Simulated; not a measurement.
# Co2, PBE: a self-consistent calculation at fixed positions

Program: an electronic-structure code (development build), plane waves with its own PAW datasets. The cell is a known structure type with other elements put in, at an estimated volume. It was generated, and needn't be a real material.

## Input

Lengths are in Å, energies in eV and positions fractional. Keys for the starting density, mixing and convergence are left out.

```yaml
crystal:
  lattice:
    - [2.52655028, 0.0, 0.0]
    - [0.0, 2.52655028, 0.0]
    - [0.0, 0.0, 3.57308167]
  atoms:
    - { symbol: Co, position: [0.0, 0.0, 0.0], spin: 2.58, spin_axis: [0.0, 0.0, 1.0] }
    - { symbol: Co, position: [0.5, 0.5, 0.5], spin: 2.58, spin_axis: [1.0, 0.0, 0.0] }
kpoints:
  mp_grid: { grid: [7, 7, 5], shift: [0.0, 0.0, 0.0] }
magnetization:
  noncollinear: true
  spin_orbit: false
scf:
  occupations: { method: methfessel_paxton, width: 0.0296 }
hamiltonian:
  pseudopotentials: { kind: paw }
  xc: pbe
basis:
  ecutwfc: 420
```

## Result

The moments were held by a constraint that the input above leaves out: spin_locking {"lock_directions": true}.

- Free energy: -10251.8908 eV per cell, -5125.9454 eV per atom (its zero depends on the PAW datasets)
- Energy extrapolated to zero smearing: -10251.8907 eV per cell
- Valence electrons: 34
- k-points at the start of the run: 30
- Spin: spinor wavefunctions
- Total spin moment of the cell: about (1.4, 0.0, 1.4) μB

Electrons near each atom are the smooth valence density's integral over a sphere (radii in Å: Co 1.39). The spheres may overlap, only waves up to 11 Å⁻¹ are summed, and the values aren't ionic charges. The spin moments are the program's own, under a smooth weight round each atom that overlaps its neighbours', so an atom can show some of a neighbour's spin and they needn't add up to the total.

| Atom | Electrons | Spin moment (x, y, z), μB |
|---|---|---|
| Co 1 | 16.89 | 0.00, 0.00, 1.43 |
| Co 2 | 16.89 | 1.43, 0.00, 0.00 |

Long-wave Fourier components of the smooth valence density, as its integral over the cell times exp(-iG·r), in electrons:

| h k l | d, Å | Re | Im |
|---|---|---|---|
| 0 1 1 | 2.063 | 19.5 | 0.00 |
| 0 1 -1 | 2.063 | 19.5 | 0.00 |
| 1 0 1 | 2.063 | 19.5 | 0.00 |
| 1 0 -1 | 2.063 | 19.5 | 0.00 |
| 1 1 0 | 1.786 | 17.1 | 0.00 |
| 1 -1 0 | 1.786 | 17.1 | 0.00 |
| 0 0 2 | 1.786 | 17.2 | 0.00 |
| 0 2 0 | 1.263 | 11.1 | 0.00 |
| 2 0 0 | 1.263 | 11.1 | 0.00 |
| 1 1 2 | 1.263 | 11.1 | 0.00 |
| 1 1 -2 | 1.263 | 11.1 | 0.00 |
| 1 -1 2 | 1.263 | 11.1 | 0.00 |
| 1 -1 -2 | 1.263 | 11.1 | 0.00 |
| 1 2 1 | 1.077 | 8.22 | 0.00 |
